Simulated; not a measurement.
# Fe2P2Mn2, r2SCAN: a self-consistent calculation at fixed positions

Program: an electronic-structure code (development build), plane waves with its own PAW datasets. The cell is a known structure type with other elements put in, at an estimated volume. It was generated, and needn't be a real material.

## Input

Lengths are in Å, energies in eV and positions fractional. Keys for the starting density, mixing and convergence are left out.

```yaml
crystal:
  lattice:
    - [3.69718, 0.0, 0.0]
    - [0.0, 3.69718, 0.0]
    - [0.0, 0.0, 5.921474]
  atoms:
    - { symbol: Fe, position: [0.0, 0.0, 0.0] }
    - { symbol: Fe, position: [0.5, 0.5, 0.0] }
    - { symbol: P, position: [0.0, 0.5, 0.746] }
    - { symbol: P, position: [0.5, 0.0, 0.254] }
    - { symbol: Mn, position: [0.0, 0.5, 0.3293] }
    - { symbol: Mn, position: [0.5, 0.0, 0.6707] }
kpoints:
  mp_grid: { grid: [5, 5, 3], shift: [0.5, 0.5, 0.5] }
magnetization:
  spin_polarized: false
scf:
  occupations: { method: fermi_dirac }
  lower_state_search: "off"
hamiltonian:
  pseudopotentials: { kind: paw }
  xc: r2scan
basis:
  ecutwfc: 500
```

## Result

- Free energy: -18296.4498 eV per cell, -3049.4083 eV per atom (its zero depends on the PAW datasets)
- Energy extrapolated to zero smearing: -18296.3087 eV per cell
- Valence electrons: 72
- k-points at the start of the run: 12
- Spin: not polarised

Electrons near each atom are the smooth valence density's integral over a sphere (radii in Å: Fe 1.40, P 1.39, Mn 1.40). The spheres may overlap, only waves up to 11 Å⁻¹ are summed, and the values aren't ionic charges.

| Atom | Electrons |
|---|---|
| Fe 1 | 16.14 |
| Fe 2 | 16.14 |
| P 3 | 4.85 |
| P 4 | 4.85 |
| Mn 5 | 14.36 |
| Mn 6 | 14.36 |

Long-wave Fourier components of the smooth valence density, as the integral over the cell of the density times exp(-iG·r), in electrons:

| h k l | d, Å | Re | Im |
|---|---|---|---|
| 0 0 1 | 5.921 | 16.0 | 0.00 |
| 0 1 1 | 3.136 | 0.00 | 14.9 |
| 0 1 -1 | 3.136 | 0.00 | -14.9 |
| 1 0 1 | 3.136 | 0.00 | -14.9 |
| 1 0 -1 | 3.136 | 0.00 | 14.9 |
| 0 0 2 | 2.961 | 8.20 | 0.00 |
| 1 1 0 | 2.614 | -0.38 | 0.00 |
| 1 -1 0 | 2.614 | -0.38 | 0.00 |
| 1 1 1 | 2.392 | 28.1 | 0.00 |
| 1 1 -1 | 2.392 | 28.1 | 0.00 |
| 1 -1 1 | 2.392 | 28.1 | 0.00 |
| 1 -1 -1 | 2.392 | 28.1 | 0.00 |
| 0 1 2 | 2.311 | 0.00 | -14.3 |
| 0 1 -2 | 2.311 | 0.00 | 14.3 |

This state isn't known to be the ground state. Spin polarisation was switched off, and a magnetic state may lie much lower.
